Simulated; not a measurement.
# SmBPd3, PBE: a self-consistent calculation at fixed positions

Program: an electronic-structure code (development build), plane waves with its own PAW datasets. The cell is strained, with displaced atoms. It was generated, and needn't be a real material.

## Input

Lengths are in Å, energies in eV and positions fractional. Keys for the starting density, mixing and convergence are left out.

```yaml
crystal:
  lattice:
    - [4.163413, 0.002009, 0.009334]
    - [0.002009, 4.176187, -0.005569]
    - [0.009334, -0.005569, 4.181387]
  atoms:
    - { symbol: Sm, position: [0.987884, 0.992161, 0.987227] }
    - { symbol: B, position: [0.501056, 0.499175, 0.504645] }
    - { symbol: Pd, position: [0.990919, 0.498399, 0.502074] }
    - { symbol: Pd, position: [0.499284, 0.005837, 0.496381] }
    - { symbol: Pd, position: [0.49492, 0.488018, 0.006856] }
kpoints:
  mp_grid: { grid: [4, 4, 4], shift: [0.5, 0.0, 0.0] }
magnetization:
  spin_polarized: true
scf:
  occupations: { method: gaussian, width: 0.0271 }
hamiltonian:
  pseudopotentials: { kind: paw }
  xc: pbe
basis:
  ecutwfc: 420
```

## Result

- Free energy: -29320.8150 eV per cell, -5864.1630 eV per atom (its zero depends on the PAW datasets)
- Energy extrapolated to zero smearing: -29320.8125 eV per cell
- Valence electrons: 73
- k-points at the start of the run: 32
- Spin: collinear
- Total spin moment of the cell: about 5.8 μB

Electrons near each atom are the smooth valence density's integral over a sphere (radii in Å: Sm 1.40, B 1.15, Pd 1.40). The spheres may overlap, only waves up to 11 Å⁻¹ are summed, and the values aren't ionic charges. The spin moments are the program's own, from other spheres that don't overlap.

| Atom | Electrons | Spin moment, μB |
|---|---|---|
| Sm 1 | 13.93 | 5.48 |
| B 2 | 3.40 | 0.02 |
| Pd 3 | 17.66 | 0.01 |
| Pd 4 | 17.65 | 0.02 |
| Pd 5 | 17.64 | 0.01 |

Long-wave Fourier components of the smooth valence density, as its integral over the cell times exp(-iG·r), in electrons:

| h k l | d, Å | Re | Im |
|---|---|---|---|
| 0 0 1 | 4.181 | -4.95 | 0.22 |
| 0 1 0 | 4.176 | -4.89 | -1.19 |
| 1 0 0 | 4.163 | -4.96 | 1.17 |
| 0 1 -1 | 2.959 | -1.49 | -0.63 |
| 1 0 1 | 2.957 | -1.68 | 1.23 |
| 0 1 1 | 2.951 | -1.65 | 0.84 |
| 1 1 0 | 2.950 | -1.69 | 1.90 |
| 1 -1 0 | 2.947 | -1.58 | -1.30 |
| 1 0 -1 | 2.944 | -1.53 | -1.89 |
| 1 -1 1 | 2.415 | 34.2 | 0.89 |
| 1 1 1 | 2.412 | 34.1 | 2.44 |
| 1 1 -1 | 2.409 | 34.0 | 1.94 |
| 1 -1 -1 | 2.403 | 34.1 | 0.37 |
| 0 0 2 | 2.091 | 29.6 | 0.32 |

This state isn't known to be the ground state. An open f shell has many self-consistent states, and a run often ends in a higher one.
